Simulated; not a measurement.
# Cd2H4O4, PBE: a self-consistent calculation at fixed positions

Program: an electronic-structure code (development build), plane waves with its own PAW datasets. The cell is strained, with displaced atoms. It was generated, and needn't be a real material.

## Input

Lengths are in Å, energies in eV and positions fractional. Keys for the starting density, mixing and convergence are left out.

```yaml
crystal:
  lattice:
    - [-0.07712, -0.008343, 3.418555]
    - [5.712445, 0.027358, 0.023224]
    - [2.842352, 5.223698, 1.709013]
  atoms:
    - { symbol: Cd, position: [0.858338, 0.846478, 0.30306] }
    - { symbol: Cd, position: [0.157931, 0.153065, 0.688948] }
    - { symbol: H, position: [0.147026, 0.679162, 0.668306] }
    - { symbol: H, position: [0.838631, 0.355142, 0.312626] }
    - { symbol: H, position: [0.835734, 0.498705, 0.002337] }
    - { symbol: O, position: [0.478307, 0.11953, 0.003145] }
    - { symbol: O, position: [0.223017, 0.611608, 0.558778] }
    - { symbol: O, position: [0.784553, 0.150379, 0.438831] }
    - { symbol: H, position: [0.250182, 0.665898, 0.9985] }
    - { symbol: O, position: [0.945513, 0.69236, 0.001102] }
kpoints:
  mp_grid: { grid: [6, 4, 4], shift: [0.5, 0.5, 0.0] }
magnetization:
  spin_polarized: false
scf:
  occupations: { method: gaussian, width: 0.1024 }
  lower_state_search: "off"
hamiltonian:
  pseudopotentials: { kind: paw }
  xc: pbe
basis:
  ecutwfc: 420
```

## Result

- Free energy: -18839.6592 eV per cell, -1883.9659 eV per atom (its zero depends on the PAW datasets)
- Energy extrapolated to zero smearing: -18839.6592 eV per cell
- Valence electrons: 68
- k-points at the start of the run: 48
- Spin: not polarised

Electrons near each atom are the smooth valence density's integral over a sphere (radii in Å: Cd 1.40, H 0.66, O 0.95). The spheres may overlap, only waves up to 11 Å⁻¹ are summed, and the values aren't ionic charges.

| Atom | Electrons |
|---|---|
| Cd 1 | 18.73 |
| Cd 2 | 18.65 |
| H 3 | 1.23 |
| H 4 | 0.91 |
| H 5 | 0.67 |
| O 6 | 5.47 |
| O 7 | 5.88 |
| O 8 | 5.76 |
| H 9 | 0.85 |
| O 10 | 5.80 |

Long-wave Fourier components of the smooth valence density, as its integral over the cell times exp(-iG·r), in electrons:

| h k l | d, Å | Re | Im |
|---|---|---|---|
| 0 0 1 | 5.214 | -10.5 | -0.56 |
| 0 1 1 | 5.029 | 17.6 | 0.32 |
| 0 1 0 | 4.989 | 18.7 | 0.97 |
| 1 0 0 | 3.253 | 19.0 | -0.06 |
| 1 0 1 | 3.244 | 17.8 | 0.54 |
| 0 1 2 | 2.982 | -20.2 | 3.79 |
| 1 -1 0 | 2.958 | 15.6 | -3.46 |
| 0 1 -1 | 2.957 | -20.7 | 4.89 |
| 1 1 1 | 2.910 | 12.5 | -0.61 |
| 0 2 1 | 2.856 | 24.8 | 1.83 |
| 0 0 2 | 2.607 | -4.09 | -1.14 |
| 1 -1 -1 | 2.582 | -5.50 | -11.7 |
| 1 -1 1 | 2.563 | -6.25 | -12.1 |
| 1 1 2 | 2.542 | -8.72 | 10.2 |

This state isn't known to be the ground state.
